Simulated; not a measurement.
# Ge2Ru2F, PBE: a self-consistent calculation at fixed positions

Program: an electronic-structure code (development build), plane waves with its own PAW datasets. The cell is a known structure type with other elements put in, at an estimated volume. It was generated, and needn't be a real material.

## Input

Lengths are in Å, energies in eV and positions fractional. Keys for the starting density, mixing and convergence are left out.

```yaml
crystal:
  lattice:
    - [0.0, 4.002416, 0.0]
    - [4.002416, 0.0, 0.0]
    - [2.001208, 2.001208, -4.618359]
  atoms:
    - { symbol: Ge, position: [0.378, 0.378, 0.244] }
    - { symbol: Ge, position: [0.622, 0.622, 0.756] }
    - { symbol: Ru, position: [0.75, 0.25, 0.5] }
    - { symbol: Ru, position: [0.25, 0.75, 0.5] }
    - { symbol: F, position: [0.0, 0.0, 0.0] }
kpoints:
  mp_grid: { grid: [5, 5, 4], shift: [0.0, 0.0, 0.5] }
magnetization:
  spin_polarized: false
scf:
  occupations: { method: gaussian, width: 0.0833 }
  lower_state_search: "off"
hamiltonian:
  pseudopotentials: { kind: paw }
  xc: pbe
basis:
  ecutwfc: 420
```

## Result

- Free energy: -21151.8702 eV per cell, -4230.3740 eV per atom (its zero depends on the PAW datasets)
- Energy extrapolated to zero smearing: -21151.8593 eV per cell
- Valence electrons: 67
- k-points at the start of the run: 30
- Spin: not polarised

Electrons near each atom are the smooth valence density's integral over a sphere (radii in Å: Ge 1.40, Ru 1.40, F 0.96). The spheres may overlap, only waves up to 11 Å⁻¹ are summed, and the values aren't ionic charges.

| Atom | Electrons |
|---|---|
| Ge 1 | 13.82 |
| Ge 2 | 13.82 |
| Ru 3 | 15.47 |
| Ru 4 | 15.47 |
| F 5 | 6.55 |

Long-wave Fourier components of the smooth valence density, as its integral over the cell times exp(-iG·r), in electrons:

| h k l | d, Å | Re | Im |
|---|---|---|---|
| 0 0 1 | 4.618 | -18.2 | 0.00 |
| 0 1 0 | 3.672 | -9.40 | 0.00 |
| 0 1 1 | 3.672 | -9.40 | 0.00 |
| 1 0 0 | 3.672 | -9.40 | 0.00 |
| 1 0 1 | 3.672 | -9.40 | 0.00 |
| 1 1 1 | 2.830 | 5.71 | 0.00 |
| 1 -1 0 | 2.830 | 5.71 | 0.00 |
| 0 1 2 | 2.440 | 16.2 | 0.00 |
| 0 1 -1 | 2.440 | 16.2 | 0.00 |
| 1 0 2 | 2.440 | 16.2 | 0.00 |
| 1 0 -1 | 2.440 | 16.2 | 0.00 |
| 1 1 0 | 2.413 | 20.6 | 0.00 |
| 1 1 2 | 2.413 | 20.6 | 0.00 |
| 1 -1 1 | 2.413 | 20.6 | 0.00 |

This state isn't known to be the ground state.
